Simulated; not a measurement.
# Al2O2Cl2, BLYP: a self-consistent calculation at fixed positions

Program: an electronic-structure code (development build), plane waves with its own PAW datasets. The cell is strained, with displaced atoms. It was generated, and needn't be a real material.

## Input

Lengths are in Å, energies in eV and positions fractional. Keys for the starting density, mixing and convergence are left out.

```yaml
crystal:
  lattice:
    - [3.528803, -0.000198, 0.011086]
    - [-0.000198, 3.534441, -0.007331]
    - [0.023488, -0.015576, 7.488025]
  atoms:
    - { symbol: Al, position: [0.999382, 0.500037, 0.083932] }
    - { symbol: Al, position: [0.513225, 0.972626, 0.915543] }
    - { symbol: O, position: [0.980473, 0.005449, 0.94658] }
    - { symbol: O, position: [0.482675, 0.479795, 0.057099] }
    - { symbol: Cl, position: [0.978931, 0.05438, 0.308818] }
    - { symbol: Cl, position: [0.494121, 0.520493, 0.688618] }
kpoints:
  mp_grid: { grid: [5, 5, 3], shift: [0.5, 0.5, 0.0] }
magnetization:
  spin_polarized: false
scf:
  occupations: { method: fermi_dirac }
  lower_state_search: "off"
hamiltonian:
  pseudopotentials: { kind: paw }
  xc: blyp
basis:
  ecutwfc: 420
```

## Result

- Free energy: -4397.2464 eV per cell, -732.8744 eV per atom (its zero depends on the PAW datasets)
- Energy extrapolated to zero smearing: -4397.2464 eV per cell
- Valence electrons: 32
- k-points at the start of the run: 38
- Spin: not polarised

Electrons near each atom are the smooth valence density's integral over a sphere (radii in Å: Al 1.40, O 0.95, Cl 1.28). The spheres may overlap, only waves up to 11 Å⁻¹ are summed, and the values aren't ionic charges.

| Atom | Electrons |
|---|---|
| Al 1 | 3.52 |
| Al 2 | 3.53 |
| O 3 | 5.95 |
| O 4 | 5.93 |
| Cl 5 | 6.28 |
| Cl 6 | 6.27 |

Long-wave Fourier components of the smooth valence density, as its integral over the cell times exp(-iG·r), in electrons:

| h k l | d, Å | Re | Im |
|---|---|---|---|
| 0 0 1 | 7.488 | 9.84 | -0.17 |
| 0 0 2 | 3.744 | 1.88 | -0.28 |
| 0 1 0 | 3.534 | -0.19 | -1.57 |
| 1 0 0 | 3.529 | -0.03 | 0.55 |
| 0 1 -1 | 3.201 | 2.12 | 2.89 |
| 1 0 1 | 3.200 | 0.29 | -4.45 |
| 0 1 1 | 3.191 | -1.76 | -3.59 |
| 1 0 -1 | 3.184 | -0.10 | 4.40 |
| 1 0 2 | 2.576 | -0.86 | 8.27 |
| 0 1 -2 | 2.575 | -0.35 | -9.16 |
| 0 1 2 | 2.565 | 0.71 | 9.03 |
| 1 0 -2 | 2.560 | 1.00 | -8.46 |
| 1 -1 0 | 2.497 | 12.6 | 2.31 |
| 1 1 0 | 2.497 | 12.8 | 0.48 |

This state isn't known to be the ground state.
